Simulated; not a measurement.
# I2, PBE: a self-consistent calculation at fixed positions

Program: an electronic-structure code (development build), plane waves with its own PAW datasets. The cell is a known structure type with other elements put in, at an estimated volume. It was generated, and needn't be a real material.

## Input

Lengths are in Å, energies in eV and positions fractional. Keys for the starting density, mixing and convergence are left out.

```yaml
crystal:
  lattice:
    - [1.83776, 3.183094, 0.0]
    - [-1.83776, 3.183094, 0.0]
    - [0.0, 0.0, 6.931578]
  atoms:
    - { symbol: I, position: [0.33333, 0.33334, 0.25] }
    - { symbol: I, position: [0.66666, 0.66667, 0.75] }
kpoints:
  mp_grid: { grid: [6, 6, 3], shift: [0.0, 0.0, 0.0] }
magnetization:
  spin_polarized: false
scf:
  occupations: { method: cold, width: 0.0139 }
  lower_state_search: "off"
hamiltonian:
  pseudopotentials: { kind: paw }
  xc: pbe
basis:
  ecutwfc: 420
```

## Result

- Free energy: -15024.8268 eV per cell, -7512.4134 eV per atom (its zero depends on the PAW datasets)
- Energy extrapolated to zero smearing: -15024.8265 eV per cell
- Valence electrons: 34
- k-points at the start of the run: 14
- Spin: not polarised

Electrons near each atom are the smooth valence density's integral over a sphere (radii in Å: I 1.40). The spheres may overlap, only waves up to 11 Å⁻¹ are summed, and the values aren't ionic charges.

| Atom | Electrons |
|---|---|
| I 1 | 14.86 |
| I 2 | 14.86 |

Long-wave Fourier components of the smooth valence density, as its integral over the cell times exp(-iG·r), in electrons:

| h k l | d, Å | Re | Im |
|---|---|---|---|
| 0 0 2 | 3.466 | -22.4 | 0.00 |
| 1 0 0 | 3.183 | -10.6 | 0.00 |
| 0 1 0 | 3.183 | -10.6 | 0.00 |
| 1 1 0 | 3.183 | -10.6 | 0.00 |
| 1 0 1 | 2.893 | -16.9 | 0.00 |
| 1 0 -1 | 2.893 | 16.9 | 0.00 |
| 0 1 1 | 2.893 | -16.9 | 0.00 |
| 0 1 -1 | 2.893 | 16.9 | 0.00 |
| 1 1 1 | 2.893 | 16.9 | 0.00 |
| 1 1 -1 | 2.893 | -16.9 | 0.00 |
| 1 0 2 | 2.344 | 7.84 | 0.00 |
| 1 0 -2 | 2.344 | 7.84 | 0.00 |
| 0 1 2 | 2.344 | 7.84 | 0.00 |
| 0 1 -2 | 2.344 | 7.84 | 0.00 |

This state isn't known to be the ground state.
